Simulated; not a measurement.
# BaAg2S4SbPt, r2SCAN: a self-consistent calculation at fixed positions

Program: an electronic-structure code (development build), plane waves with its own PAW datasets. The cell is a crystal's, with a point defect. It was generated, and needn't be a real material.

## Input

Lengths are in Å, energies in eV and positions fractional. Keys for the starting density, mixing and convergence are left out.

```yaml
crystal:
  lattice:
    - [-3.628216, 3.622508, 4.323319]
    - [3.566014, -3.364372, 4.061899]
    - [3.674133, 3.410288, -4.112661]
  atoms:
    - { symbol: Ba, position: [0.004233, 0.007135, 0.003911] }
    - { symbol: Ag, position: [0.753479, 0.246861, 0.491751] }
    - { symbol: Ag, position: [0.254208, 0.746951, 0.501823] }
    - { symbol: S, position: [0.861036, 0.461062, 0.99483] }
    - { symbol: S, position: [0.530293, 0.541705, 0.386696] }
    - { symbol: S, position: [0.454706, 0.86062, 0.99436] }
    - { symbol: S, position: [0.142845, 0.139747, 0.600848] }
    - { symbol: Sb, position: [0.501644, 0.493671, 0.004796] }
    - { symbol: Pt, position: [0.184872, 0.54433, 0.706529] }
kpoints:
  mp_grid: { grid: [3, 4, 4], shift: [0.0, 0.0, 0.0] }
magnetization:
  spin_polarized: false
scf:
  occupations: { method: tetrahedron }
  lower_state_search: "off"
hamiltonian:
  pseudopotentials: { kind: paw }
  xc: r2scan
total_charge: -2
basis:
  ecutwfc: 500
```

## Result

- Free energy: -43811.2125 eV per cell, -4867.9125 eV per atom (its zero depends on the PAW datasets)
- Valence electrons: 107
- k-points at the start of the run: 26
- Spin: not polarised

Electrons near each atom are the smooth valence density's integral over a sphere (radii in Å: Ba 1.40, Ag 1.40, S 1.32, Sb 1.40, Pt 1.40). The spheres may overlap, only waves up to 11 Å⁻¹ are summed, and the values aren't ionic charges.

| Atom | Electrons |
|---|---|
| Ba 1 | 7.38 |
| Ag 2 | 18.16 |
| Ag 3 | 18.39 |
| S 4 | 5.43 |
| S 5 | 5.53 |
| S 6 | 6.20 |
| S 7 | 5.61 |
| Sb 8 | 13.67 |
| Pt 9 | 18.12 |

Long-wave Fourier components of the smooth valence density, as its integral over the cell times exp(-iG·r), in electrons:

| h k l | d, Å | Re | Im |
|---|---|---|---|
| 1 0 0 | 5.549 | -2.65 | -14.6 |
| 1 0 -1 | 5.517 | -24.9 | -2.41 |
| 0 1 0 | 5.436 | -23.5 | 3.49 |
| 0 1 -1 | 5.226 | 0.05 | 11.6 |
| 0 0 1 | 5.075 | -16.2 | 13.2 |
| 1 -1 0 | 5.007 | -22.0 | 12.5 |
| 1 1 -1 | 4.186 | -7.27 | -0.67 |
| 1 -1 -1 | 3.619 | 43.1 | 3.44 |
| 1 -1 1 | 3.511 | 24.6 | -12.3 |
| 2 0 -1 | 3.300 | 33.8 | 18.4 |
| 1 1 0 | 3.284 | 38.3 | 1.71 |
| 1 1 -2 | 3.178 | 33.4 | -20.3 |
| 0 2 -1 | 3.130 | 30.3 | 2.99 |
| 0 1 1 | 3.033 | -5.04 | -6.18 |

This state isn't known to be the ground state.
